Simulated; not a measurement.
# PbPr3, r2SCAN +U: a self-consistent calculation at fixed positions

Program: an electronic-structure code (development build), plane waves with its own PAW datasets. The cell matches entry 1522502 of the Crystallography Open Database, at 1.016 times its volume per atom.

## Input

Lengths are in Å, energies in eV and positions fractional. Keys for the starting density, mixing and convergence are left out.

```yaml
crystal:
  lattice:
    - [4.97481891, 0.0, 0.0]
    - [0.0, 4.97481891, 0.0]
    - [0.0, 0.0, 4.97481891]
  atoms:
    - { symbol: Pb, position: [0.0, 0.0, 0.0] }
    - { symbol: Pr, position: [0.0, 0.5, 0.5], spin: 2.0 }
    - { symbol: Pr, position: [0.5, 0.0, 0.5], spin: 2.0 }
    - { symbol: Pr, position: [0.5, 0.5, 0.0], spin: 2.0 }
kpoints:
  mp_grid: { grid: [4, 4, 4], shift: [0.5, 0.5, 0.5] }
magnetization:
  spin_polarized: true
scf:
  occupations: { method: fermi_dirac }
hamiltonian:
  pseudopotentials: { kind: paw }
  xc: r2scan
  hubbard:
    projectors: all-electron-ortho-atomic
    sites: [{ species: Pr, l: f, u_eff: 3.42 }]
basis:
  ecutwfc: 500
```

## Result

- Free energy: -32767.9212 eV per cell, -8191.9803 eV per atom (its zero depends on the PAW datasets)
- Energy extrapolated to zero smearing: -32767.8552 eV per cell
- Valence electrons: 53
- k-points at the start of the run: 32 (the crystal's symmetry wasn't imposed)
- Spin: collinear
- Total spin moment of the cell: about 8.4 μB

Electrons near each atom are the smooth valence density's integral over a sphere (radii in Å: Pb 1.40, Pr 1.40). The spheres may overlap, only waves up to 11 Å⁻¹ are summed, and the values aren't ionic charges. The spin moments are the program's own, from other spheres that don't overlap.

| Atom | Electrons | Spin moment, μB |
|---|---|---|
| Pb 1 | 12.19 | -0.13 |
| Pr 2 | 10.48 | 2.54 |
| Pr 3 | 10.48 | 2.54 |
| Pr 4 | 10.48 | 2.54 |

Long-wave Fourier components of the smooth valence density, as its integral over the cell times exp(-iG·r), in electrons:

| h k l | d, Å | Re | Im |
|---|---|---|---|
| 0 0 1 | 4.975 | 1.71 | 0.00 |
| 0 1 0 | 4.975 | 1.71 | 0.00 |
| 1 0 0 | 4.975 | 1.71 | 0.00 |
| 0 1 1 | 3.518 | 2.09 | 0.00 |
| 0 1 -1 | 3.518 | 2.09 | 0.00 |
| 1 0 1 | 3.518 | 2.09 | 0.00 |
| 1 0 -1 | 3.518 | 2.08 | 0.00 |
| 1 1 0 | 3.518 | 2.08 | 0.00 |
| 1 -1 0 | 3.518 | 2.09 | 0.00 |
| 1 1 1 | 2.872 | 22.7 | 0.00 |
| 1 1 -1 | 2.872 | 22.7 | 0.00 |
| 1 -1 1 | 2.872 | 22.7 | 0.00 |
| 1 -1 -1 | 2.872 | 22.7 | 0.00 |
| 0 0 2 | 2.487 | 18.2 | 0.00 |

This state isn't known to be the ground state. An open f shell has many self-consistent states, and a run often ends in a higher one.
